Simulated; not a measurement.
# Ge4Pt4Se4, r2SCAN: a self-consistent calculation at fixed positions

Program: an electronic-structure code (development build), plane waves with its own PAW datasets. The cell is strained, with displaced atoms. It was generated, and needn't be a real material.

## Input

Lengths are in Å, energies in eV and positions fractional. Keys for the starting density, mixing and convergence are left out.

```yaml
crystal:
  lattice:
    - [6.05315, 0.06958, 0.080238]
    - [0.07024, 6.055829, -0.0031]
    - [0.079931, -0.003059, 5.934216]
  atoms:
    - { symbol: Ge, position: [0.343975, 0.140249, 0.665183] }
    - { symbol: Ge, position: [0.68526, 0.885256, 0.129281] }
    - { symbol: Ge, position: [0.152967, 0.130503, 0.108206] }
    - { symbol: Ge, position: [0.866716, 0.81588, 0.615689] }
    - { symbol: Pt, position: [0.039285, 0.753029, 0.054369] }
    - { symbol: Pt, position: [0.992432, 0.269777, 0.490732] }
    - { symbol: Pt, position: [0.458743, 0.683912, 0.529289] }
    - { symbol: Pt, position: [0.470029, 0.210728, 0.042976] }
    - { symbol: Se, position: [0.583701, 0.403129, 0.40434] }
    - { symbol: Se, position: [0.375666, 0.600373, 0.942364] }
    - { symbol: Se, position: [0.859935, 0.339124, 0.90883] }
    - { symbol: Se, position: [0.159754, 0.627978, 0.413495] }
kpoints:
  mp_grid: { grid: [3, 3, 3], shift: [0.0, 0.5, 0.5] }
magnetization:
  spin_polarized: false
scf:
  occupations: { method: fermi_dirac, width: 0.0698 }
  lower_state_search: "off"
hamiltonian:
  pseudopotentials: { kind: paw }
  xc: r2scan
basis:
  ecutwfc: 500
```

## Result

- Free energy: -89267.7003 eV per cell, -7438.9750 eV per atom (its zero depends on the PAW datasets)
- Energy extrapolated to zero smearing: -89267.6900 eV per cell
- Valence electrons: 192
- k-points at the start of the run: 14
- Spin: not polarised

Electrons near each atom are the smooth valence density's integral over a sphere (radii in Å: Ge 1.40, Pt 1.40, Se 1.40). The spheres may overlap, only waves up to 11 Å⁻¹ are summed, and the values aren't ionic charges.

| Atom | Electrons |
|---|---|
| Ge 1 | 12.97 |
| Ge 2 | 13.06 |
| Ge 3 | 13.91 |
| Ge 4 | 12.82 |
| Pt 5 | 17.39 |
| Pt 6 | 17.09 |
| Pt 7 | 18.14 |
| Pt 8 | 17.72 |
| Se 9 | 16.06 |
| Se 10 | 15.38 |
| Se 11 | 15.11 |
| Se 12 | 16.28 |

Long-wave Fourier components of the smooth valence density, as the integral over the cell of the density times exp(-iG·r), in electrons:

| h k l | d, Å | Re | Im |
|---|---|---|---|
| 0 1 0 | 6.055 | -14.0 | -1.47 |
| 1 0 0 | 6.050 | -1.73 | -13.9 |
| 0 0 1 | 5.933 | 2.76 | -7.98 |
| 1 1 0 | 4.330 | 9.72 | 7.44 |
| 1 0 1 | 4.294 | -1.10 | -1.98 |
| 0 1 -1 | 4.241 | 13.7 | -6.55 |
| 0 1 1 | 4.234 | 18.9 | -7.58 |
| 1 -1 0 | 4.231 | 6.57 | 0.03 |
| 1 0 -1 | 4.181 | 1.12 | 0.79 |
| 1 1 1 | 3.528 | 4.98 | 10.1 |
| 1 -1 1 | 3.477 | -5.70 | -15.5 |
| 1 1 -1 | 3.468 | -17.5 | 17.2 |
| 1 -1 -1 | 3.413 | -2.50 | -13.8 |
| 0 2 0 | 3.027 | -44.4 | -13.9 |

This state isn't known to be the ground state.
